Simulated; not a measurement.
# P5Sn2, r2SCAN: a self-consistent calculation at fixed positions

Program: an electronic-structure code (development build), plane waves with its own PAW datasets. The cell is a crystal's, with a point defect. It was generated, and needn't be a real material.

## Input

Lengths are in Å, energies in eV and positions fractional. Keys for the starting density, mixing and convergence are left out.

```yaml
crystal:
  lattice:
    - [3.896601, 2.098639, 3.664972]
    - [-3.843679, 2.139554, 3.584385]
    - [0.061894, -4.242067, 3.627033]
  atoms:
    - { symbol: P, position: [0.802447, 0.247025, 0.789068] }
    - { symbol: P, position: [0.789549, 0.812044, 0.267706] }
    - { symbol: P, position: [0.203439, 0.710687, 0.192003] }
    - { symbol: P, position: [0.755554, 0.191252, 0.210581] }
    - { symbol: P, position: [0.198255, 0.205045, 0.743627] }
    - { symbol: Sn, position: [0.25321, 0.276518, 0.233309] }
    - { symbol: Sn, position: [0.723459, 0.751525, 0.729876] }
kpoints:
  mp_grid: { grid: [3, 3, 4], shift: [0.0, 0.5, 0.5] }
magnetization:
  spin_polarized: false
scf:
  occupations: { method: cold, width: 0.2321 }
  lower_state_search: "off"
hamiltonian:
  pseudopotentials: { kind: paw }
  xc: r2scan
total_charge: -2
basis:
  ecutwfc: 500
```

## Result

- Free energy: -15857.3194 eV per cell, -2265.3313 eV per atom (its zero depends on the PAW datasets)
- Energy extrapolated to zero smearing: -15857.3155 eV per cell
- Valence electrons: 55
- k-points at the start of the run: 18
- Spin: not polarised

Electrons near each atom are the smooth valence density's integral over a sphere (radii in Å: P 1.39, Sn 1.40). The spheres may overlap, only waves up to 11 Å⁻¹ are summed, and the values aren't ionic charges.

| Atom | Electrons |
|---|---|
| P 1 | 4.62 |
| P 2 | 4.77 |
| P 3 | 4.50 |
| P 4 | 4.74 |
| P 5 | 4.49 |
| Sn 6 | 12.32 |
| Sn 7 | 12.24 |

Long-wave Fourier components of the smooth valence density, as its integral over the cell times exp(-iG·r), in electrons:

| h k l | d, Å | Re | Im |
|---|---|---|---|
| 1 0 0 | 5.674 | 2.39 | 3.37 |
| 0 1 0 | 5.624 | 1.15 | -3.46 |
| 0 0 1 | 5.492 | 2.31 | -3.42 |
| 1 0 1 | 4.246 | -16.4 | -3.39 |
| 0 1 1 | 4.156 | -12.0 | -1.60 |
| 1 1 0 | 4.132 | -16.7 | 1.88 |
| 1 -1 0 | 3.869 | 16.9 | 5.51 |
| 0 1 -1 | 3.736 | 11.2 | -3.77 |
| 1 0 -1 | 3.702 | 16.5 | -0.87 |
| 1 1 1 | 3.625 | 11.1 | -1.37 |
| 1 -1 1 | 3.193 | -2.14 | 2.07 |
| 1 -1 -1 | 3.134 | -2.01 | -1.57 |
| 1 1 -1 | 3.052 | -5.18 | 2.04 |
| 2 0 0 | 2.837 | -22.0 | -2.38 |

This state isn't known to be the ground state.
